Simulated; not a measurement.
# Ba4Bi4Zn2, r2SCAN: a self-consistent calculation at fixed positions

Program: an electronic-structure code (development build), plane waves with its own PAW datasets. The cell is strained, with displaced atoms. It was generated, and needn't be a real material.

## Input

Lengths are in Å, energies in eV and positions fractional. Keys for the starting density, mixing and convergence are left out.

```yaml
crystal:
  lattice:
    - [0.070579, 0.115538, 7.044296]
    - [7.30443, -3.502867, 3.534133]
    - [7.297699, 3.628503, -3.391512]
  atoms:
    - { symbol: Ba, position: [0.30824, 0.057869, 0.613509] }
    - { symbol: Ba, position: [0.710082, 0.970375, 0.340493] }
    - { symbol: Ba, position: [0.242565, 0.683749, 0.066296] }
    - { symbol: Ba, position: [0.79834, 0.343488, 0.915322] }
    - { symbol: Bi, position: [0.275929, 0.811541, 0.387985] }
    - { symbol: Bi, position: [0.699508, 0.167443, 0.610507] }
    - { symbol: Bi, position: [0.270913, 0.394444, 0.841253] }
    - { symbol: Bi, position: [0.791509, 0.573651, 0.211594] }
    - { symbol: Zn, position: [0.251516, 0.473667, 0.490927] }
    - { symbol: Zn, position: [0.720308, 0.525501, 0.45604] }
kpoints:
  mp_grid: { grid: [4, 3, 3], shift: [0.0, 0.5, 0.5] }
magnetization:
  spin_polarized: false
scf:
  occupations: { method: cold, width: 0.0111 }
  lower_state_search: "off"
hamiltonian:
  pseudopotentials: { kind: paw }
  xc: r2scan
basis:
  ecutwfc: 500
```

## Result

- Free energy: -80160.5771 eV per cell, -8016.0577 eV per atom (its zero depends on the PAW datasets)
- Energy extrapolated to zero smearing: -80160.5771 eV per cell
- Valence electrons: 124
- k-points at the start of the run: 19
- Spin: not polarised

Electrons near each atom are the smooth valence density's integral over a sphere (radii in Å: Ba 1.40, Bi 1.40, Zn 1.40). The spheres may overlap, only waves up to 11 Å⁻¹ are summed, and the values aren't ionic charges.

| Atom | Electrons |
|---|---|
| Ba 1 | 7.37 |
| Ba 2 | 7.35 |
| Ba 3 | 7.39 |
| Ba 4 | 7.35 |
| Bi 5 | 13.04 |
| Bi 6 | 13.07 |
| Bi 7 | 12.97 |
| Bi 8 | 13.15 |
| Zn 9 | 11.25 |
| Zn 10 | 11.39 |

Long-wave Fourier components of the smooth valence density, as its integral over the cell times exp(-iG·r), in electrons:

| h k l | d, Å | Re | Im |
|---|---|---|---|
| 0 1 1 | 7.299 | 25.5 | 3.49 |
| 0 0 1 | 6.533 | -27.5 | -6.00 |
| 0 1 0 | 6.445 | -24.9 | -2.22 |
| 1 1 0 | 6.390 | 6.44 | 2.99 |
| 1 0 -1 | 6.294 | -1.23 | 2.05 |
| 1 0 0 | 5.133 | -7.89 | -1.02 |
| 1 1 -1 | 4.968 | 13.1 | -0.34 |
| 1 1 1 | 4.251 | -21.0 | 0.31 |
| 1 -1 -1 | 4.148 | 18.4 | -0.42 |
| 1 2 0 | 4.111 | 25.5 | 9.32 |
| 1 0 -2 | 4.103 | -15.7 | -10.1 |
| 0 1 2 | 4.071 | -14.8 | -13.1 |
| 1 2 1 | 4.040 | 7.20 | -4.21 |
| 0 2 1 | 4.008 | -22.3 | 0.14 |

This state isn't known to be the ground state.
